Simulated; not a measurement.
# PtSbMn, a composed functional: a self-consistent calculation at fixed positions

Program: an electronic-structure code (development build), plane waves with its own PAW datasets. The cell is strained, with displaced atoms. It was generated, and needn't be a real material.

## Input

Lengths are in Å, energies in eV and positions fractional. Keys for the starting density, mixing and convergence are left out.

```yaml
crystal:
  lattice:
    - [-0.043297, 3.050826, 3.067539]
    - [3.02256, 0.064087, 2.960155]
    - [3.075343, 2.996224, 0.011305]
  atoms:
    - { symbol: Pt, position: [0.222304, 0.261381, 0.250642] }
    - { symbol: Sb, position: [0.044017, 0.962225, 0.996099] }
    - { symbol: Mn, position: [0.587644, 0.470806, 0.481857], spin: 4.5 }
kpoints:
  mp_grid: { grid: [3, 3, 3], shift: [0, 0, 0] }
magnetization:
  spin_polarized: true
scf:
  occupations: { method: fermi_dirac }
hamiltonian:
  pseudopotentials: { kind: paw }
  xc:
    exchange: pbe
    correlation: pbe
    exx: { coeff: 0.345, omega: 0.285 }
basis:
  ecutwfc: 420
```

## Result

The hybrid ran on the mesh above. Its free energy and density were then corrected to a 5×5×5 mesh, by adding the change that a PBE run showed between the two meshes.

- Free energy: -22915.6050 eV per cell, -7638.5350 eV per atom (its zero depends on the PAW datasets)
- Valence electrons: 48
- k-points at the start of the run: 14
- Spin: collinear
- Total spin moment of the cell: about 4.5 μB

Electrons near each atom are the smooth valence density's integral over a sphere (radii in Å: Pt 1.40, Sb 1.40, Mn 1.40). The spheres may overlap, only waves up to 11 Å⁻¹ are summed, and the values aren't ionic charges. The spin moments are the program's own, from other spheres that don't overlap.

| Atom | Electrons | Spin moment, μB |
|---|---|---|
| Pt 1 | 17.61 | 0.15 |
| Sb 2 | 13.46 | -0.04 |
| Mn 3 | 14.39 | 4.09 |

Long-wave Fourier components of the smooth valence density, as its integral over the cell times exp(-iG·r), in electrons:

| h k l | d, Å | Re | Im |
|---|---|---|---|
| 1 0 0 | 3.570 | 2.29 | -9.17 |
| 1 1 1 | 3.503 | -2.16 | 15.0 |
| 0 0 1 | 3.483 | -1.27 | -13.4 |
| 0 1 0 | 3.403 | -2.31 | -11.8 |
| 0 1 1 | 3.069 | 7.61 | 6.27 |
| 1 1 0 | 3.005 | 7.64 | -5.20 |
| 1 0 1 | 2.990 | 7.19 | -8.44 |
| 1 0 -1 | 2.182 | 19.8 | -5.65 |
| 2 1 1 | 2.163 | 18.7 | -5.74 |
| 1 1 2 | 2.146 | 21.5 | -0.39 |
| 1 -1 0 | 2.137 | 18.3 | -6.73 |
| 1 2 1 | 2.114 | 21.0 | 0.99 |
| 0 1 -1 | 2.079 | 20.5 | 1.37 |
| 1 -1 -1 | 1.864 | -1.43 | 7.81 |

This state isn't known to be the ground state.
